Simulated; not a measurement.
# Mg2Sb2Ca, PBE0: a self-consistent calculation at fixed positions

Program: an electronic-structure code (development build), plane waves with its own PAW datasets. The cell is a known structure type with other elements put in, at an estimated volume. It was generated, and needn't be a real material.

## Input

Lengths are in Å, energies in eV and positions fractional. Keys for the starting density, mixing and convergence are left out.

```yaml
crystal:
  lattice:
    - [2.256223, 3.90789, 0.0]
    - [-2.256223, 3.90789, 0.0]
    - [0.0, 0.0, 7.373854]
  atoms:
    - { symbol: Mg, position: [0.3333, 0.3334, 0.6297] }
    - { symbol: Mg, position: [0.6667, 0.6666, 0.3703] }
    - { symbol: Sb, position: [0.3333, 0.3334, 0.2387] }
    - { symbol: Sb, position: [0.6667, 0.6666, 0.7613] }
    - { symbol: Ca, position: [0.0, 0.0, 0.0] }
kpoints:
  mp_grid: { grid: [3, 3, 2], shift: [0, 0, 0] }
magnetization:
  spin_polarized: false
scf:
  occupations: { method: fermi_dirac }
hamiltonian:
  pseudopotentials: { kind: paw }
  xc: pbe0
basis:
  ecutwfc: 420
```

## Result

The hybrid ran on the mesh above. Its free energy and density were then corrected to a 5×5×3 mesh, by adding the change that a PBE run showed between the two meshes.

- Free energy: -18646.2585 eV per cell, -3729.2517 eV per atom (its zero depends on the PAW datasets)
- Valence electrons: 60
- k-points at the start of the run: 8
- Spin: not polarised

Electrons near each atom are the smooth valence density's integral over a sphere (radii in Å: Mg 1.40, Sb 1.40, Ca 1.40). The spheres may overlap, only waves up to 11 Å⁻¹ are summed, and the values aren't ionic charges.

| Atom | Electrons |
|---|---|
| Mg 1 | 8.98 |
| Mg 2 | 8.98 |
| Sb 3 | 13.36 |
| Sb 4 | 13.36 |
| Ca 5 | 8.42 |

Long-wave Fourier components of the smooth valence density, as its integral over the cell times exp(-iG·r), in electrons:

| h k l | d, Å | Re | Im |
|---|---|---|---|
| 0 0 1 | 7.374 | -1.93 | 0.00 |
| 0 1 0 | 3.908 | -12.0 | 0.00 |
| 1 1 0 | 3.908 | -12.0 | 0.00 |
| 1 0 0 | 3.908 | -12.0 | 0.00 |
| 0 0 2 | 3.687 | -15.1 | 0.00 |
| 0 1 1 | 3.453 | 2.82 | 0.00 |
| 0 1 -1 | 3.453 | 18.4 | 0.00 |
| 1 1 1 | 3.453 | 18.4 | 0.00 |
| 1 1 -1 | 3.453 | 2.81 | 0.00 |
| 1 0 1 | 3.453 | 2.81 | 0.00 |
| 1 0 -1 | 3.453 | 18.4 | 0.00 |
| 0 1 2 | 2.682 | -0.15 | 0.00 |
| 0 1 -2 | 2.682 | 27.0 | 0.00 |
| 1 0 2 | 2.682 | -0.16 | 0.00 |

This state isn't known to be the ground state.
